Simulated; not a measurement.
# Mn2Gd4, a composed functional: a self-consistent calculation at fixed positions

Program: an electronic-structure code (development build), plane waves with its own PAW datasets. The cell is a known structure type with other elements put in, then strained and with its atoms displaced. It was generated, and needn't be a real material.

## Input

Lengths are in Å, energies in eV and positions fractional. Keys for the starting density, mixing and convergence are left out.

```yaml
crystal:
  lattice:
    - [6.147576, 0.003095, 8.9e-05]
    - [0.003095, 6.128446, 0.001343]
    - [6.1e-05, 0.000912, 4.156491]
  atoms:
    - { symbol: Mn, position: [0.022939, 0.000539, 0.008312] }
    - { symbol: Mn, position: [0.511174, 0.500501, 0.494658] }
    - { symbol: Gd, position: [0.314261, 0.296852, 0.990724] }
    - { symbol: Gd, position: [0.195988, 0.799403, 0.48075] }
    - { symbol: Gd, position: [0.69168, 0.709074, 0.994686] }
    - { symbol: Gd, position: [0.791671, 0.19691, 0.479394] }
kpoints:
  mp_grid: { grid: [3, 3, 4], shift: [0.0, 0.0, 0.5] }
magnetization:
  spin_polarized: false
scf:
  occupations: { method: cold, width: 0.0534 }
  lower_state_search: "off"
hamiltonian:
  pseudopotentials: { kind: paw }
  xc: { exchange: { pbe: 0.3, rpbe: 0.7 }, correlation: lda }
basis:
  ecutwfc: 420
```

## Result

- Free energy: -45482.0424 eV per cell, -7580.3404 eV per atom (its zero depends on the PAW datasets)
- Energy extrapolated to zero smearing: -45482.0423 eV per cell
- Valence electrons: 102
- k-points at the start of the run: 18
- Spin: not polarised

Electrons near each atom are the smooth valence density's integral over a sphere (radii in Å: Mn 1.40, Gd 1.40). The spheres may overlap, only waves up to 11 Å⁻¹ are summed, and the values aren't ionic charges.

| Atom | Electrons |
|---|---|
| Mn 1 | 14.78 |
| Mn 2 | 14.82 |
| Gd 3 | 16.07 |
| Gd 4 | 16.06 |
| Gd 5 | 16.04 |
| Gd 6 | 16.03 |

Long-wave Fourier components of the smooth valence density, as its integral over the cell times exp(-iG·r), in electrons:

| h k l | d, Å | Re | Im |
|---|---|---|---|
| 1 0 0 | 6.148 | -2.59 | -0.44 |
| 0 1 0 | 6.128 | 1.36 | 0.26 |
| 1 1 0 | 4.342 | 30.8 | -0.63 |
| 1 -1 0 | 4.338 | 30.0 | -3.22 |
| 0 0 1 | 4.157 | 0.16 | -3.16 |
| 1 0 1 | 3.443 | 7.23 | -4.02 |
| 1 0 -1 | 3.443 | 6.58 | -1.03 |
| 0 1 1 | 3.441 | 9.19 | -1.50 |
| 0 1 -1 | 3.439 | 8.81 | 1.42 |
| 2 0 0 | 3.074 | -12.5 | -5.29 |
| 0 2 0 | 3.064 | -14.3 | 0.17 |
| 1 1 1 | 3.003 | -37.9 | -5.54 |
| 1 1 -1 | 3.002 | -37.5 | 3.07 |
| 1 -1 -1 | 3.002 | 37.9 | -2.44 |

A later search on this cell and these settings reached a state 4.4 meV per atom lower, so the state above isn't the ground state.
